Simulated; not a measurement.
# Ni5La, r2SCAN: a self-consistent calculation at fixed positions

Program: an electronic-structure code (development build), plane waves with its own PAW datasets. The cell is a known structure type with other elements put in, then strained and with its atoms displaced. It was generated, and needn't be a real material.

## Input

Lengths are in Å, energies in eV and positions fractional. Keys for the starting density, mixing and convergence are left out.

```yaml
crystal:
  lattice:
    - [2.560704, 4.552528, 0.025753]
    - [-2.451998, 4.489767, 0.153378]
    - [-0.106699, 0.086465, 4.173576]
  atoms:
    - { symbol: Ni, position: [0.316595, 0.344736, 0.013224] }
    - { symbol: Ni, position: [0.643484, 0.699128, 0.000819] }
    - { symbol: Ni, position: [0.485374, 0.49498, 0.522901] }
    - { symbol: Ni, position: [0.498329, 0.998013, 0.512347] }
    - { symbol: Ni, position: [0.997177, 0.506704, 0.501485] }
    - { symbol: La, position: [0.006825, 0.980777, 0.99221] }
kpoints:
  mp_grid: { grid: [4, 4, 4], shift: [0.5, 0.5, 0.5] }
magnetization:
  spin_polarized: false
scf:
  occupations: { method: fermi_dirac }
  lower_state_search: "off"
hamiltonian:
  pseudopotentials: { kind: paw }
  xc: r2scan
basis:
  ecutwfc: 500
```

## Result

- Free energy: -35491.7670 eV per cell, -5915.2945 eV per atom (its zero depends on the PAW datasets)
- Energy extrapolated to zero smearing: -35491.6292 eV per cell
- Valence electrons: 101
- k-points at the start of the run: 32
- Spin: not polarised

Electrons near each atom are the smooth valence density's integral over a sphere (radii in Å: Ni 1.38, La 1.40). The spheres may overlap, only waves up to 11 Å⁻¹ are summed, and the values aren't ionic charges.

| Atom | Electrons |
|---|---|
| Ni 1 | 17.69 |
| Ni 2 | 17.64 |
| Ni 3 | 17.60 |
| Ni 4 | 17.70 |
| Ni 5 | 17.64 |
| La 6 | 8.26 |

Long-wave Fourier components of the smooth valence density, as its integral over the cell times exp(-iG·r), in electrons:

| h k l | d, Å | Re | Im |
|---|---|---|---|
| 1 1 0 | 4.517 | -26.2 | 2.71 |
| 1 0 0 | 4.428 | -25.2 | -3.66 |
| 0 1 0 | 4.331 | -22.9 | 3.06 |
| 0 0 1 | 4.167 | -9.00 | 2.51 |
| 1 1 1 | 3.128 | 4.09 | 0.39 |
| 0 1 1 | 3.105 | 4.96 | 1.75 |
| 1 0 -1 | 3.074 | 4.35 | 1.43 |
| 1 1 -1 | 3.001 | 2.46 | -2.82 |
| 1 0 1 | 2.997 | 2.60 | -2.94 |
| 0 1 -1 | 2.910 | 6.18 | 1.99 |
| 2 1 0 | 2.611 | 15.7 | 0.76 |
| 1 2 0 | 2.551 | 14.9 | -6.38 |
| 1 -1 0 | 2.503 | 14.0 | 6.00 |
| 2 2 0 | 2.259 | 26.5 | 3.36 |

This state isn't known to be the ground state.
